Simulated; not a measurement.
# O4Rb2Nd2, PBE: a self-consistent calculation at fixed positions

Program: an electronic-structure code (development build), plane waves with its own PAW datasets. The cell is a known structure type with other elements put in, at an estimated volume. It was generated, and needn't be a real material.

## Input

Lengths are in Å, energies in eV and positions fractional. Keys for the starting density, mixing and convergence are left out.

```yaml
crystal:
  lattice:
    - [1.826484, 1.054524, 6.621747]
    - [-1.826484, 3.163561, 0.0]
    - [1.826484, 5.272598, -6.621747]
  atoms:
    - { symbol: O, position: [0.44, 0.22, 0.78] }
    - { symbol: O, position: [0.94, 0.22, 0.28] }
    - { symbol: O, position: [0.06, 0.78, 0.72] }
    - { symbol: O, position: [0.56, 0.78, 0.22] }
    - { symbol: Rb, position: [0.0, 0.0, 0.0] }
    - { symbol: Rb, position: [0.5, 0.0, 0.5] }
    - { symbol: Nd, position: [0.0, 0.5, 0.5], spin: 3.0 }
    - { symbol: Nd, position: [0.5, 0.5, 0.0], spin: 3.0 }
kpoints:
  mp_grid: { grid: [4, 6, 3], shift: [0.0, 0.0, 0.0] }
magnetization:
  spin_polarized: true
scf:
  occupations: { method: cold, width: 0.0301 }
hamiltonian:
  pseudopotentials: { kind: paw }
  xc: pbe
basis:
  ecutwfc: 420
```

## Result

- Free energy: -23476.5769 eV per cell, -2934.5721 eV per atom (its zero depends on the PAW datasets)
- Energy extrapolated to zero smearing: -23476.5769 eV per cell
- Valence electrons: 70
- k-points at the start of the run: 38 (the crystal's symmetry wasn't imposed)
- Spin: collinear
- Total spin moment of the cell: about 6.0 μB

Electrons near each atom are the smooth valence density's integral over a sphere (radii in Å: O 0.95, Rb 1.40, Nd 1.40). The spheres may overlap, only waves up to 11 Å⁻¹ are summed, and the values aren't ionic charges. The spin moments are the program's own, from other spheres that don't overlap.

| Atom | Electrons | Spin moment, μB |
|---|---|---|
| O 1 | 5.64 | -0.04 |
| O 2 | 5.64 | -0.04 |
| O 3 | 5.64 | -0.04 |
| O 4 | 5.64 | -0.04 |
| Rb 5 | 7.48 | 0.00 |
| Rb 6 | 7.48 | 0.00 |
| Nd 7 | 11.69 | 2.89 |
| Nd 8 | 11.69 | 2.89 |

Long-wave Fourier components of the smooth valence density, as its integral over the cell times exp(-iG·r), in electrons:

| h k l | d, Å | Re | Im |
|---|---|---|---|
| 1 0 -1 | 6.622 | -21.1 | 0.00 |
| 2 0 -2 | 3.311 | 15.7 | 0.00 |
| 1 0 1 | 3.124 | -1.51 | 0.00 |
| 0 1 0 | 3.124 | -1.51 | 0.00 |
| 0 1 2 | 3.124 | -1.51 | 0.00 |
| 1 -1 -1 | 3.014 | 4.55 | 0.00 |
| 0 0 2 | 3.014 | 4.55 | 0.00 |
| 1 1 1 | 3.014 | 4.55 | 0.00 |
| 2 0 0 | 2.668 | 30.8 | 0.00 |
| 1 1 -1 | 2.668 | 30.8 | 0.00 |
| 1 -1 -3 | 2.668 | 30.8 | 0.00 |
| 2 1 0 | 2.475 | 8.66 | 0.00 |
| 1 0 -3 | 2.475 | 8.66 | 0.00 |
| 2 -1 -2 | 2.475 | 8.66 | 0.00 |

This state isn't known to be the ground state. An open f shell has many self-consistent states, and a run often ends in a higher one.
